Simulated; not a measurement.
# Bi2O6Co2, PBE +U: a self-consistent calculation at fixed positions

Program: an electronic-structure code (development build), plane waves with its own PAW datasets. The cell is a known structure type with other elements put in, at an estimated volume. It was generated, and needn't be a real material.

## Input

Lengths are in Å, energies in eV and positions fractional. Keys for the starting density, mixing and convergence are left out.

```yaml
crystal:
  lattice:
    - [2.62262866, 4.54252176, 0.0]
    - [-2.62262866, 4.54252176, 0.0]
    - [0.0, -3.02834817, 4.35631364]
  atoms:
    - { symbol: Bi, position: [0.0, 0.0, 0.0] }
    - { symbol: Bi, position: [0.5, 0.5, 0.5] }
    - { symbol: O, position: [0.4907, 0.4354, 0.8743] }
    - { symbol: O, position: [0.9482, 0.4907, 0.8743] }
    - { symbol: O, position: [0.4354, 0.9482, 0.8743] }
    - { symbol: O, position: [0.4482, 0.9354, 0.3743] }
    - { symbol: O, position: [0.9354, 0.9907, 0.3743] }
    - { symbol: O, position: [0.9907, 0.4482, 0.3743] }
    - { symbol: Co, position: [0.2222, 0.2222, 0.6666] }
    - { symbol: Co, position: [0.7222, 0.7222, 0.1666] }
kpoints:
  mp_grid: { grid: [4, 4, 4], shift: [0.0, 0.0, 0.0] }
magnetization:
  spin_polarized: true
scf:
  occupations: { method: fermi_dirac }
hamiltonian:
  pseudopotentials: { kind: paw }
  xc: pbe
  hubbard:
    projectors: all-electron-ortho-atomic
    sites:
      - { species: Co, l: d, u_eff: 6.41 }
      - { species: O, l: p, u_eff: 0.0 }
    v: [{ species: [Co, O], l: [d, p], v: 1.17, r_cut: 2.17 }]
basis:
  ecutwfc: 420
```

## Result

- Free energy: -38439.2121 eV per cell, -3843.9212 eV per atom (its zero depends on the PAW datasets)
- Energy extrapolated to zero smearing: -38439.2120 eV per cell
- Valence electrons: 100
- k-points at the start of the run: 13
- Spin: collinear, with every site's spin moment under 0.01 μB

Electrons near each atom are the smooth valence density's integral over a sphere (radii in Å: Bi 1.40, O 0.95, Co 1.39). The spheres may overlap, only waves up to 11 Å⁻¹ are summed, and the values aren't ionic charges.

| Atom | Electrons |
|---|---|
| Bi 1 | 12.82 |
| Bi 2 | 12.82 |
| O 3 | 5.78 |
| O 4 | 5.78 |
| O 5 | 5.78 |
| O 6 | 5.78 |
| O 7 | 5.78 |
| O 8 | 5.78 |
| Co 9 | 18.34 |
| Co 10 | 18.34 |

Long-wave Fourier components of the smooth valence density, as the integral over the cell of the density times exp(-iG·r), in electrons:

| h k l | d, Å | Re | Im |
|---|---|---|---|
| 0 1 -1 | 3.730 | -14.4 | 15.2 |
| 1 0 -1 | 3.730 | -14.4 | 15.2 |
| 1 1 0 | 3.730 | -14.4 | -15.2 |
| 0 1 1 | 2.652 | 26.7 | 8.66 |
| 1 0 1 | 2.652 | 26.7 | 8.66 |
| 1 1 -2 | 2.652 | 26.7 | -8.66 |
| 1 -1 0 | 2.623 | 28.3 | 0.00 |
| 1 2 -1 | 2.623 | 28.3 | 0.00 |
| 2 1 -1 | 2.623 | 28.3 | 0.00 |
| 1 2 0 | 2.247 | 3.45 | -3.39 |
| 1 2 -2 | 2.247 | -3.45 | -3.39 |
| 1 -1 1 | 2.247 | 3.45 | -3.39 |
| 1 -1 -1 | 2.247 | -3.45 | -3.39 |
| 2 1 0 | 2.247 | -3.45 | 3.39 |

This state isn't known to be the ground state.
